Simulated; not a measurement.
# K3GaCl6, a composed functional: a self-consistent calculation at fixed positions

Program: an electronic-structure code (development build), plane waves with its own PAW datasets. The cell is a known structure type with other elements put in, at an estimated volume. It was generated, and needn't be a real material.

## Input

Lengths are in Å, energies in eV and positions fractional. Keys for the starting density, mixing and convergence are left out.

```yaml
crystal:
  lattice:
    - [0.0, 4.910735, 4.910735]
    - [4.910735, 0.0, 4.910735]
    - [4.910735, 4.910735, 0.0]
  atoms:
    - { symbol: K, position: [0.25, 0.25, 0.25] }
    - { symbol: K, position: [0.75, 0.75, 0.75] }
    - { symbol: K, position: [0.0, 0.0, 0.0] }
    - { symbol: Ga, position: [0.5, 0.5, 0.5] }
    - { symbol: Cl, position: [0.7098, 0.2902, 0.2902] }
    - { symbol: Cl, position: [0.2902, 0.7098, 0.2902] }
    - { symbol: Cl, position: [0.2902, 0.7098, 0.7098] }
    - { symbol: Cl, position: [0.7098, 0.2902, 0.7098] }
    - { symbol: Cl, position: [0.2902, 0.2902, 0.7098] }
    - { symbol: Cl, position: [0.7098, 0.7098, 0.2902] }
kpoints:
  mp_grid: { grid: [2, 2, 2], shift: [0, 0, 0] }
magnetization:
  spin_polarized: false
scf:
  occupations: { method: fermi_dirac }
hamiltonian:
  pseudopotentials: { kind: paw }
  xc: { preset: r2scan0, exx: 0.213 }
basis:
  ecutwfc: 500
```

## Result

The hybrid ran on the mesh above. Its free energy and density were then corrected to a 3×3×3 mesh, by adding the change that an r2SCAN run showed between the two meshes.

- Free energy: -14930.9180 eV per cell, -1493.0918 eV per atom (its zero depends on the PAW datasets)
- Valence electrons: 82
- k-points at the start of the run: 3
- Spin: not polarised

Electrons near each atom are the smooth valence density's integral over a sphere (radii in Å: K 1.40, Ga 1.40, Cl 1.28). The spheres may overlap, only waves up to 11 Å⁻¹ are summed, and the values aren't ionic charges.

| Atom | Electrons |
|---|---|
| K 1 | 7.78 |
| K 2 | 7.78 |
| K 3 | 7.93 |
| Ga 4 | 14.09 |
| Cl 5 | 6.47 |
| Cl 6 | 6.47 |
| Cl 7 | 6.47 |
| Cl 8 | 6.47 |
| Cl 9 | 6.47 |
| Cl 10 | 6.47 |

Long-wave Fourier components of the smooth valence density, as its integral over the cell times exp(-iG·r), in electrons:

| h k l | d, Å | Re | Im |
|---|---|---|---|
| 0 0 1 | 5.670 | -12.8 | 0.00 |
| 0 1 0 | 5.670 | -12.8 | 0.00 |
| 1 0 0 | 5.670 | -12.8 | 0.00 |
| 1 1 1 | 5.670 | -12.8 | 0.00 |
| 0 1 1 | 4.911 | 16.5 | 0.00 |
| 1 0 1 | 4.911 | 16.5 | 0.00 |
| 1 1 0 | 4.911 | 16.5 | 0.00 |
| 0 1 -1 | 3.472 | 20.2 | 0.00 |
| 1 0 -1 | 3.472 | 20.2 | 0.00 |
| 1 1 2 | 3.472 | 20.2 | 0.00 |
| 1 2 1 | 3.472 | 20.2 | 0.00 |
| 1 -1 0 | 3.472 | 20.2 | 0.00 |
| 2 1 1 | 3.472 | 20.2 | 0.00 |
| 0 1 2 | 2.961 | -2.63 | 0.00 |

This state isn't known to be the ground state.
